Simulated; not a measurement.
# PrNi3B, PBE: a self-consistent calculation at fixed positions

Program: an electronic-structure code (development build), plane waves with its own PAW datasets. The cell is a known structure type with other elements put in, at an estimated volume. It was generated, and needn't be a real material.

## Input

Lengths are in Å, energies in eV and positions fractional. Keys for the starting density, mixing and convergence are left out.

```yaml
crystal:
  lattice:
    - [3.9640672, 0.0, 0.0]
    - [0.0, 3.9640672, 0.0]
    - [0.0, 0.0, 3.9640672]
  atoms:
    - { symbol: Pr, position: [0.0, 0.0, 0.0] }
    - { symbol: Ni, position: [0.0, 0.5, 0.5] }
    - { symbol: Ni, position: [0.5, 0.0, 0.5] }
    - { symbol: Ni, position: [0.5, 0.5, 0.0] }
    - { symbol: B, position: [0.5, 0.5, 0.5] }
kpoints:
  mp_grid: { grid: [5, 5, 5], shift: [0.5, 0.5, 0.5] }
magnetization:
  spin_polarized: true
scf:
  occupations: { method: fermi_dirac }
hamiltonian:
  pseudopotentials: { kind: paw }
  xc: pbe
basis:
  ecutwfc: 420
```

## Result

- Free energy: -24610.9834 eV per cell, -4922.1967 eV per atom (its zero depends on the PAW datasets)
- Energy extrapolated to zero smearing: -24610.8471 eV per cell
- Valence electrons: 70
- k-points at the start of the run: 10
- Spin: collinear
- Total spin moment of the cell: about 1.6 μB

Electrons near each atom are the smooth valence density's integral over a sphere (radii in Å: Pr 1.40, Ni 1.38, B 1.15). The spheres may overlap, only waves up to 11 Å⁻¹ are summed, and the values aren't ionic charges. The spin moments are the program's own, from other spheres that don't overlap.

| Atom | Electrons | Spin moment, μB |
|---|---|---|
| Pr 1 | 10.68 | 1.81 |
| Ni 2 | 18.04 | -0.10 |
| Ni 3 | 18.04 | -0.10 |
| Ni 4 | 18.04 | -0.10 |
| B 5 | 3.30 | -0.02 |

Long-wave Fourier components of the smooth valence density, as its integral over the cell times exp(-iG·r), in electrons:

| h k l | d, Å | Re | Im |
|---|---|---|---|
| 0 0 1 | 3.964 | -9.36 | 0.00 |
| 0 1 0 | 3.964 | -9.36 | 0.00 |
| 1 0 0 | 3.964 | -9.36 | 0.00 |
| 0 1 1 | 2.803 | -6.86 | 0.00 |
| 0 1 -1 | 2.803 | -6.86 | 0.00 |
| 1 0 1 | 2.803 | -6.86 | 0.00 |
| 1 0 -1 | 2.803 | -6.86 | 0.00 |
| 1 1 0 | 2.803 | -6.86 | 0.00 |
| 1 -1 0 | 2.803 | -6.86 | 0.00 |
| 1 1 1 | 2.289 | 37.4 | 0.00 |
| 1 1 -1 | 2.289 | 37.4 | 0.00 |
| 1 -1 1 | 2.289 | 37.4 | 0.00 |
| 1 -1 -1 | 2.289 | 37.4 | 0.00 |
| 0 0 2 | 1.982 | 33.9 | 0.00 |

This state isn't known to be the ground state. An open f shell has many self-consistent states, and a run often ends in a higher one.
